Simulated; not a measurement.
# Bi4Ag4Eu4, PBE: a self-consistent calculation at fixed positions

Program: an electronic-structure code (development build), plane waves with its own PAW datasets. The cell matches entry 7209318 of the Crystallography Open Database, at 0.965 times its volume per atom.

## Input

Lengths are in Å, energies in eV and positions fractional. Keys for the starting density, mixing and convergence are left out.

```yaml
crystal:
  lattice:
    - [4.81865161, 0.0, 8.04162507]
    - [-2.40932581, 4.17307876, 0.0]
    - [4.81865161, 0.0, -8.04162507]
  atoms:
    - { symbol: Bi, position: [0.29165, 0.6667, 0.04165] }
    - { symbol: Bi, position: [0.79165, 0.6667, 0.54165] }
    - { symbol: Bi, position: [0.2083, 0.3333, 0.4583] }
    - { symbol: Bi, position: [0.7083, 0.3333, 0.9583] }
    - { symbol: Ag, position: [0.04165, 0.6667, 0.29165] }
    - { symbol: Ag, position: [0.54165, 0.6667, 0.79165] }
    - { symbol: Ag, position: [0.4583, 0.3333, 0.2083] }
    - { symbol: Ag, position: [0.9583, 0.3333, 0.7083] }
    - { symbol: Eu, position: [0.0, 0.0, 0.0] }
    - { symbol: Eu, position: [0.5, 0.0, 0.5] }
    - { symbol: Eu, position: [0.25, 0.0, 0.75] }
    - { symbol: Eu, position: [0.75, 0.0, 0.25] }
kpoints:
  mp_grid: { grid: [3, 4, 3], shift: [0.0, 0.5, 0.0] }
magnetization:
  spin_polarized: true
scf:
  occupations: { method: fermi_dirac }
hamiltonian:
  pseudopotentials: { kind: paw }
  xc: pbe
basis:
  ecutwfc: 420
```

## Result

- Free energy: -115021.3214 eV per cell, -9585.1101 eV per atom (its zero depends on the PAW datasets)
- Energy extrapolated to zero smearing: -115021.2030 eV per cell
- Valence electrons: 204
- k-points at the start of the run: 18 (the crystal's symmetry wasn't imposed)
- Spin: collinear

Electrons near each atom are the smooth valence density's integral over a sphere (radii in Å: Bi 1.40, Ag 1.40, Eu 1.40). The spheres may overlap, only waves up to 11 Å⁻¹ are summed, and the values aren't ionic charges. The spin moments are the program's own, from other spheres that don't overlap.

| Atom | Electrons | Spin moment, μB |
|---|---|---|
| Bi 1 | 13.03 | -0.04 |
| Bi 2 | 13.03 | -0.04 |
| Bi 3 | 13.03 | -0.04 |
| Bi 4 | 13.03 | -0.04 |
| Ag 5 | 18.14 | 0.00 |
| Ag 6 | 18.14 | 0.00 |
| Ag 7 | 18.14 | 0.00 |
| Ag 8 | 18.14 | 0.00 |
| Eu 9 | 14.79 | 6.85 |
| Eu 10 | 14.79 | 6.85 |
| Eu 11 | 14.79 | 6.85 |
| Eu 12 | 14.79 | 6.85 |

Long-wave Fourier components of the smooth valence density, as its integral over the cell times exp(-iG·r), in electrons:

| h k l | d, Å | Re | Im |
|---|---|---|---|
| 0 1 0 | 4.173 | -2.59 | 0.00 |
| 1 -1 1 | 4.173 | -2.62 | -0.02 |
| 1 0 1 | 4.173 | -2.62 | -0.02 |
| 2 0 -2 | 4.021 | -52.8 | 0.00 |
| 1 1 -1 | 3.704 | -16.3 | 0.00 |
| 1 -1 -1 | 3.704 | 16.3 | 0.00 |
| 2 -1 0 | 3.704 | -16.3 | -0.01 |
| 0 1 -2 | 3.704 | 16.3 | -0.01 |
| 0 0 2 | 3.704 | -16.3 | -0.01 |
| 2 0 0 | 3.704 | 16.3 | 0.01 |
| 2 1 -2 | 2.896 | 77.3 | 0.00 |
| 2 -1 -2 | 2.896 | 77.3 | 0.00 |
| 3 -1 -1 | 2.896 | 77.3 | 0.01 |
| 1 1 -3 | 2.896 | 77.3 | -0.01 |

This state isn't known to be the ground state.
